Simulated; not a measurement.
# Zn2Li2, PBEsol: a self-consistent calculation at fixed positions

Program: an electronic-structure code (development build), plane waves with its own PAW datasets. The cell is strained, with displaced atoms. It was generated, and needn't be a real material.

## Input

Lengths are in Å, energies in eV and positions fractional. Keys for the starting density, mixing and convergence are left out.

```yaml
crystal:
  lattice:
    - [-0.038003, 3.053978, 3.054797]
    - [3.177998, -0.091905, 3.108699]
    - [3.17035, 3.100232, -0.084256]
  atoms:
    - { symbol: Zn, position: [0.465258, 0.468771, 0.535871] }
    - { symbol: Zn, position: [0.797248, 0.775806, 0.76448] }
    - { symbol: Li, position: [0.984573, 0.995797, 0.966932] }
    - { symbol: Li, position: [0.260894, 0.251428, 0.237959] }
kpoints:
  mp_grid: { grid: [5, 5, 5], shift: [0.0, 0.0, 0.0] }
magnetization:
  spin_polarized: false
scf:
  occupations: { method: fermi_dirac }
  lower_state_search: "off"
hamiltonian:
  pseudopotentials: { kind: paw }
  xc: pbesol
basis:
  ecutwfc: 420
```

## Result

- Free energy: -6968.0407 eV per cell, -1742.0102 eV per atom (its zero depends on the PAW datasets)
- Energy extrapolated to zero smearing: -6968.0212 eV per cell
- Valence electrons: 30
- k-points at the start of the run: 63
- Spin: not polarised

Electrons near each atom are the smooth valence density's integral over a sphere (radii in Å: Zn 1.40, Li 1.40). The spheres may overlap, only waves up to 11 Å⁻¹ are summed, and the values aren't ionic charges.

| Atom | Electrons |
|---|---|
| Zn 1 | 11.24 |
| Zn 2 | 11.27 |
| Li 3 | 2.86 |
| Li 4 | 2.74 |

Long-wave Fourier components of the smooth valence density, as its integral over the cell times exp(-iG·r), in electrons:

| h k l | d, Å | Re | Im |
|---|---|---|---|
| 0 1 0 | 3.692 | -5.59 | 5.37 |
| 0 0 1 | 3.681 | -6.05 | 9.77 |
| 1 0 0 | 3.607 | -4.40 | 4.98 |
| 1 1 1 | 3.549 | -11.9 | -6.84 |
| 0 1 1 | 3.193 | 0.23 | 2.27 |
| 1 1 0 | 3.122 | 0.16 | 7.70 |
| 1 0 1 | 3.120 | 0.55 | 3.77 |
| 0 1 -1 | 2.257 | 16.4 | 1.94 |
| 1 -1 0 | 2.248 | 16.9 | -0.76 |
| 1 0 -1 | 2.243 | 16.1 | 1.16 |
| 1 2 1 | 2.221 | 14.6 | -1.38 |
| 1 1 2 | 2.215 | 15.2 | -3.47 |
| 2 1 1 | 2.159 | 13.5 | -1.85 |
| 0 2 1 | 1.928 | -7.22 | -4.79 |

This state isn't known to be the ground state.
